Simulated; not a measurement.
# As2Mn2F2, RPBE: a self-consistent calculation at fixed positions

Program: an electronic-structure code (development build), plane waves with its own PAW datasets. The cell is a known structure type with other elements put in, at an estimated volume. It was generated, and needn't be a real material.

## Input

Lengths are in Å, energies in eV and positions fractional. Keys for the starting density, mixing and convergence are left out.

```yaml
crystal:
  lattice:
    - [3.927207, 0.0, 0.0]
    - [0.0, 3.927207, 0.0]
    - [0.0, 0.0, 6.607904]
  atoms:
    - { symbol: As, position: [0.0, 0.5, 0.213] }
    - { symbol: As, position: [0.5, 0.0, 0.787] }
    - { symbol: Mn, position: [0.0, 0.0, 0.0] }
    - { symbol: Mn, position: [0.5, 0.5, 0.0] }
    - { symbol: F, position: [0.0, 0.5, 0.64] }
    - { symbol: F, position: [0.5, 0.0, 0.36] }
kpoints:
  mp_grid: { grid: [5, 5, 3], shift: [0.0, 0.0, 0.0] }
magnetization:
  spin_polarized: false
scf:
  occupations: { method: fermi_dirac }
  lower_state_search: "off"
hamiltonian:
  pseudopotentials: { kind: paw }
  xc: rpbe
basis:
  ecutwfc: 420
```

## Result

- Free energy: -19147.4949 eV per cell, -3191.2491 eV per atom (its zero depends on the PAW datasets)
- Energy extrapolated to zero smearing: -19147.3282 eV per cell
- Valence electrons: 74
- k-points at the start of the run: 12
- Spin: not polarised

Electrons near each atom are the smooth valence density's integral over a sphere (radii in Å: As 1.40, Mn 1.40, F 0.96). The spheres may overlap, only waves up to 11 Å⁻¹ are summed, and the values aren't ionic charges.

| Atom | Electrons |
|---|---|
| As 1 | 14.00 |
| As 2 | 14.00 |
| Mn 3 | 14.59 |
| Mn 4 | 14.59 |
| F 5 | 6.55 |
| F 6 | 6.55 |

Long-wave Fourier components of the smooth valence density, as its integral over the cell times exp(-iG·r), in electrons:

| h k l | d, Å | Re | Im |
|---|---|---|---|
| 0 0 1 | 6.608 | 25.0 | 0.00 |
| 0 1 1 | 3.376 | 0.00 | 11.8 |
| 0 1 -1 | 3.376 | 0.00 | -11.8 |
| 1 0 1 | 3.376 | 0.00 | -11.8 |
| 1 0 -1 | 3.376 | 0.00 | 11.8 |
| 0 0 2 | 3.304 | 1.12 | 0.00 |
| 1 1 0 | 2.777 | -9.72 | 0.00 |
| 1 -1 0 | 2.777 | -9.72 | 0.00 |
| 1 1 1 | 2.560 | 20.6 | 0.00 |
| 1 1 -1 | 2.560 | 20.6 | 0.00 |
| 1 -1 1 | 2.560 | 20.6 | 0.00 |
| 1 -1 -1 | 2.560 | 20.6 | 0.00 |
| 0 1 2 | 2.528 | 0.00 | 17.9 |
| 0 1 -2 | 2.528 | 0.00 | -17.9 |

This state isn't known to be the ground state.
